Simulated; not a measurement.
# V8C4, PBE: a self-consistent calculation at fixed positions

Program: an electronic-structure code (development build), plane waves with its own PAW datasets. The cell is strained, with displaced atoms. It was generated, and needn't be a real material.

## Input

Lengths are in Å, energies in eV and positions fractional. Keys for the starting density, mixing and convergence are left out.

```yaml
crystal:
  lattice:
    - [4.623055, -0.092216, -0.060758]
    - [-0.115982, 5.98873, 0.050947]
    - [-0.066865, 0.044579, 5.259654]
  atoms:
    - { symbol: V, position: [0.279221, 0.148947, 0.069602] }
    - { symbol: V, position: [0.258544, 0.347767, 0.551628] }
    - { symbol: V, position: [0.747683, 0.334904, 0.915588] }
    - { symbol: V, position: [0.763754, 0.152509, 0.484992] }
    - { symbol: V, position: [0.75056, 0.848455, 0.892629] }
    - { symbol: V, position: [0.737754, 0.613961, 0.413693] }
    - { symbol: V, position: [0.320072, 0.609191, 0.038144] }
    - { symbol: V, position: [0.215568, 0.872222, 0.575506] }
    - { symbol: C, position: [0.038212, 0.401766, 0.258767] }
    - { symbol: C, position: [0.502494, 0.110217, 0.766635] }
    - { symbol: C, position: [0.020494, 0.618732, 0.794113] }
    - { symbol: C, position: [0.475585, 0.859256, 0.201265] }
kpoints:
  mp_grid: { grid: [4, 3, 4], shift: [0.0, 0.0, 0.5] }
magnetization:
  spin_polarized: false
scf:
  occupations: { method: fermi_dirac }
  lower_state_search: "off"
hamiltonian:
  pseudopotentials: { kind: paw }
  xc: pbe
basis:
  ecutwfc: 420
```

## Result

- Free energy: -24303.6461 eV per cell, -2025.3038 eV per atom (its zero depends on the PAW datasets)
- Energy extrapolated to zero smearing: -24303.4833 eV per cell
- Valence electrons: 120
- k-points at the start of the run: 24
- Spin: not polarised

Electrons near each atom are the smooth valence density's integral over a sphere (radii in Å: V 1.40, C 1.06). The spheres may overlap, only waves up to 11 Å⁻¹ are summed, and the values aren't ionic charges.

| Atom | Electrons |
|---|---|
| V 1 | 12.58 |
| V 2 | 12.69 |
| V 3 | 12.69 |
| V 4 | 12.51 |
| V 5 | 12.63 |
| V 6 | 12.23 |
| V 7 | 13.05 |
| V 8 | 12.30 |
| C 9 | 3.97 |
| C 10 | 4.21 |
| C 11 | 3.98 |
| C 12 | 3.90 |

Long-wave Fourier components of the smooth valence density, as the integral over the cell of the density times exp(-iG·r), in electrons:

| h k l | d, Å | Re | Im |
|---|---|---|---|
| 0 1 0 | 5.985 | -2.47 | -4.70 |
| 0 0 1 | 5.258 | 0.25 | 7.08 |
| 1 0 0 | 4.619 | -4.87 | -0.22 |
| 0 1 1 | 3.982 | -1.93 | 8.71 |
| 0 1 -1 | 3.919 | -1.39 | -2.98 |
| 1 -1 0 | 3.728 | -2.32 | 0.01 |
| 1 1 0 | 3.590 | -4.12 | -0.63 |
| 1 0 -1 | 3.515 | -3.10 | -4.11 |
| 1 0 1 | 3.427 | -11.8 | 0.80 |
| 1 -1 -1 | 3.086 | -4.20 | 8.07 |
| 1 -1 1 | 2.998 | 3.68 | -0.31 |
| 0 2 0 | 2.992 | -11.4 | -1.00 |
| 1 1 -1 | 2.978 | 8.00 | -2.91 |
| 1 1 1 | 2.951 | -12.6 | 5.02 |

This state isn't known to be the ground state.
